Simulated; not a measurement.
# Ba2YMoO6, r2SCAN +U: a self-consistent calculation at fixed positions

Program: an electronic-structure code (development build), plane waves with its own PAW datasets. The cell is a known structure type with other elements put in, then strained and with its atoms displaced. It was generated, and needn't be a real material.

## Input

Lengths are in Å, energies in eV and positions fractional. Keys for the starting density, mixing and convergence are left out.

```yaml
crystal:
  lattice:
    - [-0.080674, 4.194113, 4.202401]
    - [4.100338, -0.037904, 4.159631]
    - [4.151741, 4.202746, -0.089308]
  atoms:
    - { symbol: Ba, position: [0.249811, 0.254518, 0.241822] }
    - { symbol: Ba, position: [0.73937, 0.760072, 0.752993] }
    - { symbol: "Y", position: [0.003618, 0.980148, 0.013728] }
    - { symbol: Mo, position: [0.495491, 0.501862, 0.504822] }
    - { symbol: O, position: [0.74273, 0.277898, 0.267041] }
    - { symbol: O, position: [0.278565, 0.737256, 0.263842] }
    - { symbol: O, position: [0.267901, 0.719484, 0.726809] }
    - { symbol: O, position: [0.717934, 0.282377, 0.725676] }
    - { symbol: O, position: [0.278681, 0.253298, 0.730939] }
    - { symbol: O, position: [0.733511, 0.732323, 0.27428] }
kpoints:
  mp_grid: { grid: [4, 4, 4], shift: [0.5, 0.5, 0.0] }
magnetization:
  spin_polarized: false
scf:
  occupations: { method: fermi_dirac }
  lower_state_search: "off"
hamiltonian:
  pseudopotentials: { kind: paw }
  xc: r2scan
  hubbard:
    projectors: all-electron-ortho-atomic
    sites: [{ species: Mo, l: d, u_eff: 3.59 }]
basis:
  ecutwfc: 500
```

## Result

- Free energy: -24178.0175 eV per cell, -2417.8017 eV per atom (its zero depends on the PAW datasets)
- Energy extrapolated to zero smearing: -24177.9695 eV per cell
- Valence electrons: 81
- k-points at the start of the run: 32
- Spin: not polarised

Electrons near each atom are the smooth valence density's integral over a sphere (radii in Å: Ba 1.40, Y 1.40, Mo 1.40, O 0.95). The spheres may overlap, only waves up to 11 Å⁻¹ are summed, and the values aren't ionic charges.

| Atom | Electrons |
|---|---|
| Ba 1 | 7.35 |
| Ba 2 | 7.35 |
| Y 3 | 9.06 |
| Mo 4 | 13.84 |
| O 5 | 5.77 |
| O 6 | 5.78 |
| O 7 | 5.82 |
| O 8 | 5.78 |
| O 9 | 5.74 |
| O 10 | 5.76 |

Eigenvalues of the Hubbard occupation matrices (for one spin):

- Mo 4 4d: 0.33 0.35 0.38 0.39 0.58

Long-wave Fourier components of the smooth valence density, as the integral over the cell of the density times exp(-iG·r), in electrons:

| h k l | d, Å | Re | Im |
|---|---|---|---|
| 0 0 1 | 4.910 | -6.54 | -0.43 |
| 1 0 0 | 4.897 | -7.70 | -0.39 |
| 0 1 0 | 4.830 | -6.86 | 1.09 |
| 1 1 1 | 4.773 | -8.10 | 0.27 |
| 1 1 0 | 4.224 | 16.6 | 0.14 |
| 1 0 1 | 4.217 | 17.1 | -2.55 |
| 0 1 1 | 4.165 | 17.1 | -0.09 |
| 1 0 -1 | 3.014 | 11.0 | 1.38 |
| 0 1 -1 | 3.001 | 10.8 | 1.02 |
| 1 -1 0 | 2.974 | 11.0 | -0.96 |
| 2 1 1 | 2.968 | 10.8 | 0.46 |
| 1 1 2 | 2.953 | 10.9 | -1.05 |
| 1 2 1 | 2.920 | 10.6 | -0.79 |
| 1 1 -1 | 2.572 | -0.29 | 0.63 |

This state isn't known to be the ground state.
